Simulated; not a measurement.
# K2Yb2F2, PBEsol: a self-consistent calculation at fixed positions

Program: an electronic-structure code (development build), plane waves with its own PAW datasets. The cell is a known structure type with other elements put in, then strained and with its atoms displaced. It was generated, and needn't be a real material.

## Input

Lengths are in Å, energies in eV and positions fractional. Keys for the starting density, mixing and convergence are left out.

```yaml
crystal:
  lattice:
    - [2.662637, 4.582284, 0.008291]
    - [-2.738929, 4.626331, -0.015104]
    - [0.038421, -0.00646, 8.796457]
  atoms:
    - { symbol: K, position: [0.07767, 0.935583, 0.000972] }
    - { symbol: K, position: [0.964663, 0.041667, 0.508656] }
    - { symbol: Yb, position: [0.692159, 0.601219, 0.258317] }
    - { symbol: Yb, position: [0.320789, 0.28492, 0.821661] }
    - { symbol: F, position: [0.368838, 0.366738, 0.246311] }
    - { symbol: F, position: [0.658849, 0.565973, 0.772054] }
kpoints:
  mp_grid: { grid: [4, 4, 2], shift: [0.0, 0.0, 0.0] }
magnetization:
  spin_polarized: false
scf:
  occupations: { method: fermi_dirac }
  lower_state_search: "off"
hamiltonian:
  pseudopotentials: { kind: paw }
  xc: pbesol
basis:
  ecutwfc: 420
```

## Result

- Free energy: -31985.6501 eV per cell, -5330.9417 eV per atom (its zero depends on the PAW datasets)
- Energy extrapolated to zero smearing: -31985.5868 eV per cell
- Valence electrons: 80
- k-points at the start of the run: 20
- Spin: not polarised

Electrons near each atom are the smooth valence density's integral over a sphere (radii in Å: K 1.40, Yb 1.40, F 0.96). The spheres may overlap, only waves up to 11 Å⁻¹ are summed, and the values aren't ionic charges.

| Atom | Electrons |
|---|---|
| K 1 | 7.85 |
| K 2 | 7.81 |
| Yb 3 | 21.95 |
| Yb 4 | 21.95 |
| F 5 | 6.59 |
| F 6 | 6.58 |

Long-wave Fourier components of the smooth valence density, as its integral over the cell times exp(-iG·r), in electrons:

| h k l | d, Å | Re | Im |
|---|---|---|---|
| 0 0 1 | 8.796 | 9.79 | -1.89 |
| 0 1 0 | 4.692 | -18.1 | -8.94 |
| 1 0 0 | 4.625 | -11.2 | -0.30 |
| 1 1 0 | 4.604 | -7.40 | -7.72 |
| 0 0 2 | 4.398 | -31.1 | 18.0 |
| 0 1 -1 | 4.154 | -23.2 | -14.7 |
| 0 1 1 | 4.126 | 18.7 | 6.01 |
| 1 0 1 | 4.105 | 18.9 | -11.5 |
| 1 0 -1 | 4.083 | -27.5 | -12.6 |
| 1 1 -1 | 4.081 | 10.2 | 11.6 |
| 1 1 1 | 4.077 | -22.6 | -1.44 |
| 0 1 -2 | 3.222 | 23.8 | 9.28 |
| 1 0 2 | 3.198 | 36.3 | -15.7 |
| 0 1 2 | 3.196 | 45.8 | -3.20 |

This state isn't known to be the ground state.
